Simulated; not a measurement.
# Ba2Al2P8, PBE: a self-consistent calculation at fixed positions

Program: an electronic-structure code (development build), plane waves with its own PAW datasets. The cell is a known structure type with other elements put in, at an estimated volume. It was generated, and needn't be a real material.

## Input

Lengths are in Å, energies in eV and positions fractional. Keys for the starting density, mixing and convergence are left out.

```yaml
crystal:
  lattice:
    - [4.496313, 0.0, 0.0]
    - [2.248156, -7.905869, 0.0]
    - [0.0, 0.0, -6.340443]
  atoms:
    - { symbol: Ba, position: [0.85166, 0.29668, 0.4658] }
    - { symbol: Ba, position: [0.14834, 0.70332, 0.9658] }
    - { symbol: Al, position: [0.41447, 0.17106, 0.0] }
    - { symbol: Al, position: [0.58553, 0.82894, 0.5] }
    - { symbol: P, position: [0.3045, 0.391, 0.1955] }
    - { symbol: P, position: [0.6955, 0.609, 0.6955] }
    - { symbol: P, position: [0.3347, 0.3306, 0.735] }
    - { symbol: P, position: [0.6653, 0.6694, 0.235] }
    - { symbol: P, position: [0.4755, 0.049, 0.3108] }
    - { symbol: P, position: [0.5245, 0.951, 0.8108] }
    - { symbol: P, position: [0.9211, 0.1578, 0.0092] }
    - { symbol: P, position: [0.0789, 0.8422, 0.5092] }
kpoints:
  mp_grid: { grid: [4, 3, 3], shift: [0.5, 0.0, 0.0] }
magnetization:
  spin_polarized: false
scf:
  occupations: { method: fermi_dirac }
  lower_state_search: "off"
hamiltonian:
  pseudopotentials: { kind: paw }
  xc: pbe
basis:
  ecutwfc: 420
```

## Result

- Free energy: -19011.8189 eV per cell, -1584.3182 eV per atom (its zero depends on the PAW datasets)
- Energy extrapolated to zero smearing: -19011.6778 eV per cell
- Valence electrons: 66
- k-points at the start of the run: 12
- Spin: not polarised

Electrons near each atom are the smooth valence density's integral over a sphere (radii in Å: Ba 1.40, Al 1.40, P 1.39). The spheres may overlap, only waves up to 11 Å⁻¹ are summed, and the values aren't ionic charges.

| Atom | Electrons |
|---|---|
| Ba 1 | 7.59 |
| Ba 2 | 7.59 |
| Al 3 | 3.73 |
| Al 4 | 3.73 |
| P 5 | 4.52 |
| P 6 | 4.52 |
| P 7 | 4.49 |
| P 8 | 4.49 |
| P 9 | 4.64 |
| P 10 | 4.64 |
| P 11 | 4.46 |
| P 12 | 4.46 |

Long-wave Fourier components of the smooth valence density, as its integral over the cell times exp(-iG·r), in electrons:

| h k l | d, Å | Re | Im |
|---|---|---|---|
| 0 1 0 | 7.906 | -0.52 | 0.00 |
| 0 1 1 | 4.946 | -3.04 | 3.24 |
| 0 1 -1 | 4.946 | 3.04 | 3.24 |
| 1 0 0 | 4.325 | -1.56 | 0.00 |
| 1 1 0 | 4.325 | -1.56 | 0.00 |
| 0 2 0 | 3.953 | -9.58 | 0.00 |
| 1 0 1 | 3.573 | 0.85 | -6.67 |
| 1 0 -1 | 3.573 | -0.85 | -6.67 |
| 1 1 1 | 3.573 | -0.85 | 6.68 |
| 1 1 -1 | 3.573 | 0.85 | 6.68 |
| 1 2 0 | 3.421 | -3.24 | 0.00 |
| 1 -1 0 | 3.421 | -3.24 | 0.00 |
| 0 2 1 | 3.354 | -1.27 | -7.85 |
| 0 2 -1 | 3.354 | 1.27 | -7.85 |

This state isn't known to be the ground state.
